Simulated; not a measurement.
# CCl3, revPBE: a self-consistent calculation at fixed positions

Program: an electronic-structure code (development build), plane waves with its own PAW datasets. The system is an isolated atom, molecule or cluster in a periodic box.

## Input

Lengths are in Å, energies in eV and positions fractional. Keys for the starting density, mixing and convergence are left out.

```yaml
crystal:
  lattice:
    - [10.585, 0.0, 0.0]
    - [0.0, 9.452054, 0.0]
    - [0.0, 0.0, 10.085961]
  atoms:
    - { symbol: C, position: [0.516331145, 0.555448614, 0.49189684] }
    - { symbol: Cl, position: [0.376353348, 0.578536037, 0.594624285] }
    - { symbol: Cl, position: [0.484463443, 0.421463963, 0.394974776] }
    - { symbol: Cl, position: [0.623646652, 0.490709691, 0.605025224] }
kpoints:
  mp_grid: { grid: [1, 1, 1], shift: [0.0, 0.0, 0.0] }
magnetization:
  spin_polarized: false
scf:
  occupations: { method: fermi_dirac }
  lower_state_search: "off"
hamiltonian:
  pseudopotentials: { kind: paw }
  xc: revpbe
basis:
  ecutwfc: 420
```

## Result

- Free energy: -3496.7944 eV per cell, -874.1986 eV per atom (its zero depends on the PAW datasets)
- Energy extrapolated to zero smearing: -3496.7251 eV per cell
- Valence electrons: 25
- k-points at the start of the run: 1
- Spin: not polarised

Electrons near each atom are the smooth valence density's integral over a sphere (radii in Å: C 1.06, Cl 1.28). The spheres may overlap, only waves up to 11 Å⁻¹ are summed, and the values aren't ionic charges.

| Atom | Electrons |
|---|---|
| C 1 | 4.13 |
| Cl 2 | 6.29 |
| Cl 3 | 6.51 |
| Cl 4 | 6.40 |

Long-wave Fourier components of the smooth valence density, as its integral over the cell times exp(-iG·r), in electrons:

| h k l | d, Å | Re | Im |
|---|---|---|---|
| 1 0 0 | 10.585 | -19.7 | -0.27 |
| 0 0 1 | 10.086 | -19.6 | 3.52 |
| 0 1 0 | 9.452 | -21.4 | 0.97 |
| 1 0 1 | 7.302 | 14.9 | -0.99 |
| 1 0 -1 | 7.302 | 16.1 | 1.58 |
| 1 1 0 | 7.050 | 18.8 | -0.49 |
| 1 -1 0 | 7.050 | 15.0 | -0.12 |
| 0 1 1 | 6.897 | 13.7 | -4.33 |
| 0 1 -1 | 6.897 | 19.9 | 2.21 |
| 1 1 1 | 5.779 | -11.5 | 3.25 |
| 1 1 -1 | 5.779 | -18.1 | -2.06 |
| 1 -1 1 | 5.779 | -13.6 | -0.31 |
| 1 -1 -1 | 5.779 | -10.1 | -0.24 |
| 2 0 0 | 5.293 | 8.73 | 0.44 |

This state isn't known to be the ground state.
